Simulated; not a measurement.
# Hg2Cl2, a composed functional: a self-consistent calculation at fixed positions

Program: an electronic-structure code (development build), plane waves with its own PAW datasets. The cell is disordered. It was generated, and needn't be a real material.

## Input

Lengths are in Å, energies in eV and positions fractional. Keys for the starting density, mixing and convergence are left out.

```yaml
crystal:
  lattice:
    - [4.714919, -0.096523, 0.139981]
    - [-0.010814, 4.609866, -0.184602]
    - [-0.267179, 0.102507, 5.312734]
  atoms:
    - { symbol: Hg, position: [0.324984, 0.037347, 0.959291] }
    - { symbol: Hg, position: [0.876391, 0.521083, 0.737454] }
    - { symbol: Cl, position: [0.373633, 0.553019, 0.353311] }
    - { symbol: Cl, position: [0.832981, 0.998296, 0.336459] }
kpoints:
  mp_grid: { grid: [4, 4, 4], shift: [0.0, 0.0, 0.0] }
magnetization:
  spin_polarized: false
scf:
  occupations: { method: fermi_dirac }
  lower_state_search: "off"
hamiltonian:
  pseudopotentials: { kind: paw }
  xc: { exchange: { rpbe: 0.58, pbe: 0.42 }, correlation: pbe }
basis:
  ecutwfc: 420
```

## Result

- Free energy: -29807.0687 eV per cell, -7451.7672 eV per atom (its zero depends on the PAW datasets)
- Energy extrapolated to zero smearing: -29806.9933 eV per cell
- Valence electrons: 54
- k-points at the start of the run: 36
- Spin: not polarised

Electrons near each atom are the smooth valence density's integral over a sphere (radii in Å: Hg 1.40, Cl 1.28). The spheres may overlap, only waves up to 11 Å⁻¹ are summed, and the values aren't ionic charges.

| Atom | Electrons |
|---|---|
| Hg 1 | 18.32 |
| Hg 2 | 18.33 |
| Cl 3 | 6.06 |
| Cl 4 | 6.06 |

Long-wave Fourier components of the smooth valence density, as the integral over the cell of the density times exp(-iG·r), in electrons:

| h k l | d, Å | Re | Im |
|---|---|---|---|
| 0 0 1 | 5.318 | 8.63 | 11.7 |
| 1 0 0 | 4.715 | 3.16 | -2.28 |
| 0 1 0 | 4.611 | -0.02 | 0.14 |
| 1 0 -1 | 3.567 | -0.34 | -22.0 |
| 0 1 -1 | 3.521 | 14.3 | 6.66 |
| 1 0 1 | 3.491 | -12.0 | -3.95 |
| 0 1 1 | 3.448 | 14.4 | -14.8 |
| 1 -1 0 | 3.338 | -7.75 | -16.8 |
| 1 1 0 | 3.257 | -13.9 | -13.0 |
| 1 -1 1 | 2.827 | 13.1 | -24.0 |
| 1 -1 -1 | 2.827 | -20.7 | -3.14 |
| 1 1 -1 | 2.815 | -22.1 | 4.54 |
| 1 1 1 | 2.742 | 3.55 | -24.7 |
| 0 0 2 | 2.659 | -3.43 | 9.10 |

This state isn't known to be the ground state.
